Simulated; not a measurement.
# Ge2Au2Y2, r2SCANh: a self-consistent calculation at fixed positions

Program: an electronic-structure code (development build), plane waves with its own PAW datasets. The cell matches entry 1510171 of the Crystallography Open Database, at 1.042 times its volume per atom.

## Input

Lengths are in Å, energies in eV and positions fractional. Keys for the starting density, mixing and convergence are left out.

```yaml
crystal:
  lattice:
    - [2.235065, 3.871244, 0.0]
    - [-2.235065, 3.871244, 0.0]
    - [0.0, 0.0, 7.408253]
  atoms:
    - { symbol: Ge, position: [0.3333, 0.3334, 0.825] }
    - { symbol: Ge, position: [0.6666, 0.6667, 0.325] }
    - { symbol: Au, position: [0.3333, 0.3334, 0.25] }
    - { symbol: Au, position: [0.6666, 0.6667, 0.75] }
    - { symbol: "Y", position: [0.0, 0.0, 0.0341] }
    - { symbol: "Y", position: [0.0, 0.0, 0.5341] }
kpoints:
  mp_grid: { grid: [3, 3, 2], shift: [0, 0, 0] }
magnetization:
  spin_polarized: false
scf:
  occupations: { method: fermi_dirac }
hamiltonian:
  pseudopotentials: { kind: paw }
  xc: r2scanh
basis:
  ecutwfc: 500
```

## Result

The hybrid ran on the mesh above. Its free energy and density were then corrected to a 5×5×3 mesh, by adding the change that an r2SCAN run showed between the two meshes.

- Free energy: -42654.3612 eV per cell, -7109.0602 eV per atom (its zero depends on the PAW datasets)
- Valence electrons: 88
- k-points at the start of the run: 8
- Spin: not polarised

Electrons near each atom are the smooth valence density's integral over a sphere (radii in Å: Ge 1.40, Au 1.40, Y 1.40). The spheres may overlap, only waves up to 11 Å⁻¹ are summed, and the values aren't ionic charges.

| Atom | Electrons |
|---|---|
| Ge 1 | 13.05 |
| Ge 2 | 13.05 |
| Au 3 | 18.03 |
| Au 4 | 18.03 |
| Y 5 | 8.78 |
| Y 6 | 8.78 |

Long-wave Fourier components of the smooth valence density, as its integral over the cell times exp(-iG·r), in electrons:

| h k l | d, Å | Re | Im |
|---|---|---|---|
| 0 1 0 | 3.871 | -11.8 | 0.01 |
| 1 0 0 | 3.871 | -11.8 | -0.01 |
| 1 1 0 | 3.871 | -11.8 | 0.00 |
| 0 0 2 | 3.704 | -28.4 | 12.1 |
| 0 1 1 | 3.431 | -6.56 | -8.26 |
| 0 1 -1 | 3.431 | 6.55 | -8.26 |
| 1 0 1 | 3.431 | -6.55 | -8.26 |
| 1 0 -1 | 3.431 | 6.56 | -8.26 |
| 1 1 1 | 3.431 | 6.56 | 8.26 |
| 1 1 -1 | 3.431 | -6.56 | 8.26 |
| 0 1 2 | 2.676 | 23.9 | -11.1 |
| 0 1 -2 | 2.676 | 23.9 | 11.1 |
| 1 0 2 | 2.676 | 23.9 | -11.1 |
| 1 0 -2 | 2.676 | 23.9 | 11.1 |

This state isn't known to be the ground state.
